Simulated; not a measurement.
# Ho10Ru4, PBE: a self-consistent calculation at fixed positions

Program: an electronic-structure code (development build), plane waves with its own PAW datasets. The cell is a known structure type with other elements put in, then strained and with its atoms displaced. It was generated, and needn't be a real material.

## Input

Lengths are in Å, energies in eV and positions fractional. Keys for the starting density, mixing and convergence are left out.

```yaml
crystal:
  lattice:
    - [0.000372, 6.359712, 0.000752]
    - [7.91594, -3.179393, -6.0e-05]
    - [0.925903, -0.000807, -7.278032]
  atoms:
    - { symbol: Ho, position: [0.195226, 0.167582, 0.580988] }
    - { symbol: Ho, position: [0.01048, 0.802664, 0.893171] }
    - { symbol: Ho, position: [0.829248, 0.824025, 0.412644] }
    - { symbol: Ho, position: [0.992795, 0.194622, 0.096491] }
    - { symbol: Ru, position: [0.399835, 0.229598, 0.90489] }
    - { symbol: Ru, position: [0.179205, 0.78026, 0.577302] }
    - { symbol: Ru, position: [0.612777, 0.806727, 0.069569] }
    - { symbol: Ru, position: [0.804027, 0.20894, 0.433047] }
    - { symbol: Ho, position: [0.566354, 0.024716, 0.757279] }
    - { symbol: Ho, position: [0.359341, 0.966154, 0.256908] }
    - { symbol: Ho, position: [0.78351, 0.426956, 0.710665] }
    - { symbol: Ho, position: [0.346932, 0.574766, 0.830447] }
    - { symbol: Ho, position: [0.223784, 0.565865, 0.310781] }
    - { symbol: Ho, position: [0.656187, 0.429405, 0.195974] }
kpoints:
  mp_grid: { grid: [3, 3, 3], shift: [0.0, 0.0, 0.5] }
magnetization:
  spin_polarized: false
scf:
  occupations: { method: fermi_dirac }
  lower_state_search: "off"
hamiltonian:
  pseudopotentials: { kind: paw }
  xc: pbe
basis:
  ecutwfc: 420
```

## Result

- Free energy: -136686.5755 eV per cell, -9763.3268 eV per atom (its zero depends on the PAW datasets)
- Energy extrapolated to zero smearing: -136683.2623 eV per cell
- Valence electrons: 274
- k-points at the start of the run: 14
- Spin: not polarised

Electrons near each atom are the smooth valence density's integral over a sphere (radii in Å: Ho 1.40, Ru 1.40). The spheres may overlap, only waves up to 11 Å⁻¹ are summed, and the values aren't ionic charges.

| Atom | Electrons |
|---|---|
| Ho 1 | 19.03 |
| Ho 2 | 19.05 |
| Ho 3 | 19.03 |
| Ho 4 | 18.98 |
| Ru 5 | 15.22 |
| Ru 6 | 15.31 |
| Ru 7 | 15.09 |
| Ru 8 | 15.12 |
| Ho 9 | 19.13 |
| Ho 10 | 19.07 |
| Ho 11 | 19.04 |
| Ho 12 | 18.98 |
| Ho 13 | 18.97 |
| Ho 14 | 18.96 |

Long-wave Fourier components of the smooth valence density, as its integral over the cell times exp(-iG·r), in electrons:

| h k l | d, Å | Re | Im |
|---|---|---|---|
| 0 1 0 | 7.853 | 13.1 | 0.76 |
| 0 0 1 | 7.278 | 0.60 | 2.76 |
| 1 0 0 | 5.895 | -2.00 | -6.80 |
| 1 -1 0 | 5.894 | -13.0 | -9.22 |
| 0 1 1 | 5.709 | -4.04 | 0.43 |
| 0 1 -1 | 5.031 | -11.3 | 0.18 |
| 1 -1 -1 | 4.691 | -4.77 | 11.2 |
| 1 0 1 | 4.690 | -12.4 | -2.46 |
| 1 0 -1 | 4.479 | -29.6 | 7.44 |
| 1 -1 1 | 4.478 | 33.3 | 1.78 |
| 1 1 0 | 4.042 | 12.6 | -0.28 |
| 1 -2 0 | 4.042 | 3.78 | -3.91 |
| 0 2 0 | 3.926 | -15.0 | 4.10 |
| 1 -2 -1 | 3.689 | 3.53 | 4.33 |

This state isn't known to be the ground state.
